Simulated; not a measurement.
# KO2Lu, Hartree-Fock: a self-consistent calculation at fixed positions

Program: an electronic-structure code (development build), plane waves with its own PAW datasets. The cell is a crystal's, with a point defect. It was generated, and needn't be a real material.

## Input

Lengths are in Å, energies in eV and positions fractional. Keys for the starting density, mixing and convergence are left out.

```yaml
crystal:
  lattice:
    - [3.257577, -0.07581, 0.038105]
    - [-1.694442, 2.721075, -0.005458]
    - [-1.57602, 0.963048, 6.624201]
  atoms:
    - { symbol: K, position: [0.028179, 0.016091, 0.999306] }
    - { symbol: O, position: [0.168144, 0.748107, 0.661444] }
    - { symbol: O, position: [0.77798, 0.239325, 0.312924] }
    - { symbol: Lu, position: [0.534436, 0.525658, 0.500999] }
kpoints:
  mp_grid: { grid: [4, 4, 2], shift: [0, 0, 0] }
magnetization:
  spin_polarized: false
scf:
  occupations: { method: gaussian, width: 0.1185 }
hamiltonian:
  pseudopotentials: { kind: paw }
  xc: hf
basis:
  ecutwfc: 420
```

## Result

The hybrid ran on the mesh above. Its free energy and density were then corrected to a 7×7×3 mesh, by adding the change that a PBE run showed between the two meshes.

- Free energy: -17254.7188 eV per cell, -4313.6797 eV per atom (its zero depends on the PAW datasets)
- Valence electrons: 46
- k-points at the start of the run: 20
- Spin: not polarised

Electrons near each atom are the smooth valence density's integral over a sphere (radii in Å: K 1.40, O 0.95, Lu 1.40). The spheres may overlap, only waves up to 11 Å⁻¹ are summed, and the values aren't ionic charges.

| Atom | Electrons |
|---|---|
| K 1 | 7.87 |
| O 2 | 5.96 |
| O 3 | 5.88 |
| Lu 4 | 23.44 |

Long-wave Fourier components of the smooth valence density, as the integral over the cell of the density times exp(-iG·r), in electrons:

| h k l | d, Å | Re | Im |
|---|---|---|---|
| 0 0 1 | 6.637 | -20.4 | -0.31 |
| 0 0 2 | 3.319 | 17.8 | -1.11 |
| 1 -1 -1 | 2.808 | -10.9 | 0.47 |
| 1 -1 0 | 2.744 | 12.7 | -2.31 |
| 1 0 0 | 2.708 | -8.37 | 3.14 |
| 0 1 0 | 2.653 | -11.1 | 2.12 |
| 1 0 -1 | 2.611 | 11.4 | -4.82 |
| 0 1 1 | 2.595 | 12.3 | -3.94 |
| 1 -1 -2 | 2.453 | 25.9 | -1.20 |
| 1 0 1 | 2.415 | 23.7 | -2.60 |
| 0 1 -1 | 2.350 | 25.0 | -2.94 |
| 1 -1 1 | 2.330 | -5.19 | 1.80 |
| 0 1 2 | 2.235 | -4.69 | 3.23 |
| 1 0 -2 | 2.223 | -6.17 | 2.19 |

This state isn't known to be the ground state.
